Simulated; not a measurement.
# SC3NH5, PBE: a self-consistent calculation at fixed positions

Program: an electronic-structure code (development build), plane waves with its own PAW datasets. The system is an isolated atom, molecule or cluster in a periodic box.

## Input

Lengths are in Å, energies in eV and positions fractional. Keys for the starting density, mixing and convergence are left out.

```yaml
crystal:
  lattice:
    - [14.372023, 0.0, 0.0]
    - [0.0, 13.108448, 0.0]
    - [0.0, 0.0, 13.214354]
  atoms:
    - { symbol: S, position: [0.415051147, 0.426436358, 0.561432724] }
    - { symbol: C, position: [0.541238448, 0.423312366, 0.55119531] }
    - { symbol: C, position: [0.566401198, 0.481133892, 0.469586185] }
    - { symbol: "N", position: [0.496208274, 0.526875808, 0.406082192] }
    - { symbol: C, position: [0.395765549, 0.500587925, 0.438871988] }
    - { symbol: H, position: [0.588382601, 0.398783416, 0.604412603] }
    - { symbol: H, position: [0.636277255, 0.484661824, 0.457513404] }
    - { symbol: H, position: [0.505528266, 0.601216584, 0.414833562] }
    - { symbol: H, position: [0.367148453, 0.571213691, 0.466485848] }
    - { symbol: H, position: [0.363722745, 0.453688512, 0.395587397] }
kpoints:
  mp_grid: { grid: [1, 1, 1], shift: [0.0, 0.0, 0.0] }
magnetization:
  spin_polarized: false
scf:
  occupations: { method: gaussian, width: 0.1053 }
  lower_state_search: "off"
hamiltonian:
  pseudopotentials: { kind: paw }
  xc: pbe
basis:
  ecutwfc: 420
```

## Result

- Free energy: -2116.5467 eV per cell, -211.6547 eV per atom (its zero depends on the PAW datasets)
- Energy extrapolated to zero smearing: -2116.5467 eV per cell
- Valence electrons: 28
- k-points at the start of the run: 1
- Spin: not polarised

Electrons near each atom are the smooth valence density's integral over a sphere (radii in Å: S 1.32, C 1.06, N 1.02, H 0.66). The spheres may overlap, only waves up to 11 Å⁻¹ are summed, and the values aren't ionic charges.

| Atom | Electrons |
|---|---|
| S 1 | 5.57 |
| C 2 | 4.48 |
| C 3 | 4.74 |
| N 4 | 5.42 |
| C 5 | 4.53 |
| H 6 | 0.93 |
| H 7 | 0.96 |
| H 8 | 1.02 |
| H 9 | 0.89 |
| H 10 | 1.06 |

Long-wave Fourier components of the smooth valence density, as its integral over the cell times exp(-iG·r), in electrons:

| h k l | d, Å | Re | Im |
|---|---|---|---|
| 1 0 0 | 14.372 | -24.1 | -3.06 |
| 0 0 1 | 13.214 | -24.7 | -2.43 |
| 0 1 0 | 13.108 | -25.5 | -4.05 |
| 1 0 1 | 9.727 | 20.8 | 4.73 |
| 1 0 -1 | 9.727 | 21.7 | 0.41 |
| 1 1 0 | 9.685 | 21.7 | 6.14 |
| 1 -1 0 | 9.685 | 22.2 | -0.65 |
| 0 1 1 | 9.306 | 24.8 | 6.40 |
| 0 1 -1 | 9.306 | 20.2 | 0.97 |
| 1 1 1 | 7.812 | -20.8 | -7.99 |
| 1 1 -1 | 7.812 | -17.6 | -2.82 |
| 1 -1 1 | 7.812 | -16.9 | -1.37 |
| 1 -1 -1 | 7.812 | -22.1 | 3.05 |
| 2 0 0 | 7.186 | 14.8 | 3.84 |

This state isn't known to be the ground state.
